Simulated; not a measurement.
# KZn4P3, PBE: a self-consistent calculation at fixed positions

Program: an electronic-structure code (development build), plane waves with its own PAW datasets. The cell is strained, with displaced atoms. It was generated, and needn't be a real material.

## Input

Lengths are in Å, energies in eV and positions fractional. Keys for the starting density, mixing and convergence are left out.

```yaml
crystal:
  lattice:
    - [4.157776, 0.007299, 0.001163]
    - [-2.072567, 3.606745, 0.008852]
    - [-0.000939, -2.376245, 11.697331]
  atoms:
    - { symbol: K, position: [0.443827, 0.997147, 0.508802] }
    - { symbol: Zn, position: [0.333985, 0.581132, 0.904777] }
    - { symbol: Zn, position: [0.696698, 0.392663, 0.075731] }
    - { symbol: Zn, position: [0.221332, 0.313124, 0.289348] }
    - { symbol: Zn, position: [0.873791, 0.799249, 0.732181] }
    - { symbol: P, position: [0.258951, 0.474774, 0.702199] }
    - { symbol: P, position: [0.734507, 0.488989, 0.276699] }
    - { symbol: P, position: [0.97779, 0.933924, 0.990661] }
kpoints:
  mp_grid: { grid: [5, 5, 2], shift: [0.5, 0.0, 0.5] }
magnetization:
  spin_polarized: false
scf:
  occupations: { method: gaussian, width: 0.0151 }
  lower_state_search: "off"
hamiltonian:
  pseudopotentials: { kind: paw }
  xc: pbe
basis:
  ecutwfc: 420
```

## Result

- Free energy: -17081.3891 eV per cell, -2135.1736 eV per atom (its zero depends on the PAW datasets)
- Energy extrapolated to zero smearing: -17081.3891 eV per cell
- Valence electrons: 72
- k-points at the start of the run: 25
- Spin: not polarised

Electrons near each atom are the smooth valence density's integral over a sphere (radii in Å: K 1.40, Zn 1.40, P 1.39). The spheres may overlap, only waves up to 11 Å⁻¹ are summed, and the values aren't ionic charges.

| Atom | Electrons |
|---|---|
| K 1 | 7.84 |
| Zn 2 | 11.22 |
| Zn 3 | 11.23 |
| Zn 4 | 11.63 |
| Zn 5 | 11.32 |
| P 6 | 4.64 |
| P 7 | 4.96 |
| P 8 | 4.47 |

Long-wave Fourier components of the smooth valence density, as the integral over the cell of the density times exp(-iG·r), in electrons:

| h k l | d, Å | Re | Im |
|---|---|---|---|
| 0 0 1 | 11.704 | 9.84 | 2.11 |
| 0 0 2 | 5.852 | -5.60 | 2.63 |
| 0 0 3 | 3.901 | 9.22 | 0.14 |
| 1 0 0 | 3.591 | -2.99 | -3.36 |
| 0 1 -1 | 3.590 | 7.06 | -4.68 |
| 1 -1 0 | 3.580 | 10.5 | -1.33 |
| 0 1 0 | 3.540 | -12.7 | -0.35 |
| 1 0 -1 | 3.533 | 2.17 | 1.73 |
| 1 -1 1 | 3.523 | -2.52 | 2.48 |
| 1 0 1 | 3.341 | -1.95 | 8.54 |
| 0 1 -2 | 3.333 | 7.99 | 2.38 |
| 1 -1 -1 | 3.331 | 6.35 | -2.23 |
| 0 1 1 | 3.218 | -35.1 | 5.79 |
| 1 0 -2 | 3.206 | -30.1 | 3.29 |

This state isn't known to be the ground state.
